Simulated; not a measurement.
# P2Fe2Se6, r2SCAN: a self-consistent calculation at fixed positions

Program: an electronic-structure code (development build), plane waves with its own PAW datasets. The cell matches entry 1527653 of the Crystallography Open Database, at 1.014 times its volume per atom.

## Input

Lengths are in Å, energies in eV and positions fractional. Keys for the starting density, mixing and convergence are left out.

```yaml
crystal:
  lattice:
    - [6.294169, 0.0, 0.0]
    - [-3.147085, 5.450911, 0.0]
    - [-3.147085, 1.81697, 6.630729]
  atoms:
    - { symbol: P, position: [0.5569, 0.4431, 0.6707] }
    - { symbol: Fe, position: [0.8313, 0.1687, 0.4939] }
    - { symbol: Fe, position: [0.1658, 0.8342, 0.4974] }
    - { symbol: Se, position: [0.5697, 0.0582, 0.7438] }
    - { symbol: Se, position: [0.9418, 0.7677, 0.7438] }
    - { symbol: Se, position: [0.2323, 0.4303, 0.7438] }
    - { symbol: P, position: [0.4437, 0.5563, 0.3311] }
    - { symbol: Se, position: [0.4115, 0.917, 0.24] }
    - { symbol: Se, position: [0.083, 0.2545, 0.24] }
    - { symbol: Se, position: [0.7455, 0.5885, 0.24] }
kpoints:
  mp_grid: { grid: [4, 4, 3], shift: [0.5, 0.5, 0.0] }
magnetization:
  spin_polarized: false
scf:
  occupations: { method: fermi_dirac }
  lower_state_search: "off"
hamiltonian:
  pseudopotentials: { kind: paw }
  xc: r2scan
basis:
  ecutwfc: 500
```

## Result

- Free energy: -43358.7453 eV per cell, -4335.8745 eV per atom (its zero depends on the PAW datasets)
- Energy extrapolated to zero smearing: -43358.7358 eV per cell
- Valence electrons: 138
- k-points at the start of the run: 24
- Spin: not polarised

Electrons near each atom are the smooth valence density's integral over a sphere (radii in Å: P 1.39, Fe 1.40, Se 1.40). The spheres may overlap, only waves up to 11 Å⁻¹ are summed, and the values aren't ionic charges.

| Atom | Electrons |
|---|---|
| P 1 | 4.79 |
| Fe 2 | 15.21 |
| Fe 3 | 15.34 |
| Se 4 | 15.00 |
| Se 5 | 15.00 |
| Se 6 | 15.00 |
| P 7 | 5.18 |
| Se 8 | 15.10 |
| Se 9 | 15.10 |
| Se 10 | 15.10 |

Long-wave Fourier components of the smooth valence density, as the integral over the cell of the density times exp(-iG·r), in electrons:

| h k l | d, Å | Re | Im |
|---|---|---|---|
| 0 0 1 | 6.631 | -32.3 | -0.77 |
| 0 1 0 | 5.257 | 9.41 | 3.18 |
| 1 0 0 | 5.257 | 9.41 | -3.18 |
| 1 -1 -1 | 5.257 | 9.41 | 3.18 |
| 0 1 1 | 4.780 | -11.7 | 1.67 |
| 1 0 -1 | 4.780 | -11.7 | -1.67 |
| 1 -1 0 | 4.780 | -11.7 | 1.67 |
| 0 1 -1 | 3.674 | -9.32 | -1.49 |
| 1 0 1 | 3.674 | -9.32 | 1.49 |
| 1 -1 -2 | 3.674 | -9.32 | -1.49 |
| 0 0 2 | 3.315 | -46.6 | -5.71 |
| 0 1 2 | 3.213 | 11.7 | -2.24 |
| 1 0 -2 | 3.213 | 11.7 | 2.24 |
| 1 -1 1 | 3.213 | 11.7 | -2.24 |

This state isn't known to be the ground state. Spin polarisation was switched off, and a magnetic state may lie much lower.
